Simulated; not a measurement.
# AlH3, HSE06: a self-consistent calculation at fixed positions

Program: an electronic-structure code (development build), plane waves with its own PAW datasets. The system is an isolated atom, molecule or cluster in a periodic box.

## Input

Lengths are in Å, energies in eV and positions fractional. Keys for the starting density, mixing and convergence are left out.

```yaml
crystal:
  lattice:
    - [11.85564, 0.0, 0.0]
    - [0.0, 10.781369, 0.0]
    - [0.0, 0.0, 12.146334]
  atoms:
    - { symbol: Al, position: [0.488425451, 0.515112795, 0.514384364] }
    - { symbol: H, position: [0.46617812, 0.545414231, 0.395398184] }
    - { symbol: H, position: [0.594906871, 0.445457202, 0.54709051] }
    - { symbol: H, position: [0.405093129, 0.554542798, 0.604601816] }
kpoints:
  mp_grid: { grid: [1, 1, 1], shift: [0, 0, 0] }
magnetization:
  spin_polarized: false
scf:
  occupations: { method: fermi_dirac, width: 0.0167 }
hamiltonian:
  pseudopotentials: { kind: paw }
  xc: hse06
basis:
  ecutwfc: 420
```

## Result

- Free energy: -584.1113 eV per cell, -146.0278 eV per atom (its zero depends on the PAW datasets)
- Valence electrons: 6
- k-points at the start of the run: 1
- Spin: not polarised

Electrons near each atom are the smooth valence density's integral over a sphere (radii in Å: Al 1.40, H 0.66). The spheres may overlap, only waves up to 11 Å⁻¹ are summed, and the values aren't ionic charges.

| Atom | Electrons |
|---|---|
| Al 1 | 2.48 |
| H 2 | 0.72 |
| H 3 | 0.72 |
| H 4 | 0.71 |

Long-wave Fourier components of the smooth valence density, as its integral over the cell times exp(-iG·r), in electrons:

| h k l | d, Å | Re | Im |
|---|---|---|---|
| 0 0 1 | 12.146 | -5.11 | 0.54 |
| 1 0 0 | 11.856 | -5.22 | -0.40 |
| 0 1 0 | 10.781 | -5.45 | 0.53 |
| 1 0 1 | 8.484 | 4.53 | -0.12 |
| 1 0 -1 | 8.484 | 4.37 | 0.57 |
| 0 1 1 | 8.063 | 4.72 | -0.85 |
| 0 1 -1 | 8.063 | 4.58 | 0.10 |
| 1 1 0 | 7.976 | 5.32 | -0.13 |
| 1 -1 0 | 7.976 | 4.18 | 0.85 |
| 1 1 1 | 6.667 | -4.68 | 0.61 |
| 1 1 -1 | 6.667 | -4.38 | -0.30 |
| 1 -1 1 | 6.667 | -3.54 | -0.40 |
| 1 -1 -1 | 6.667 | -3.58 | -0.70 |
| 0 0 2 | 6.073 | 2.98 | -0.89 |

This state isn't known to be the ground state.
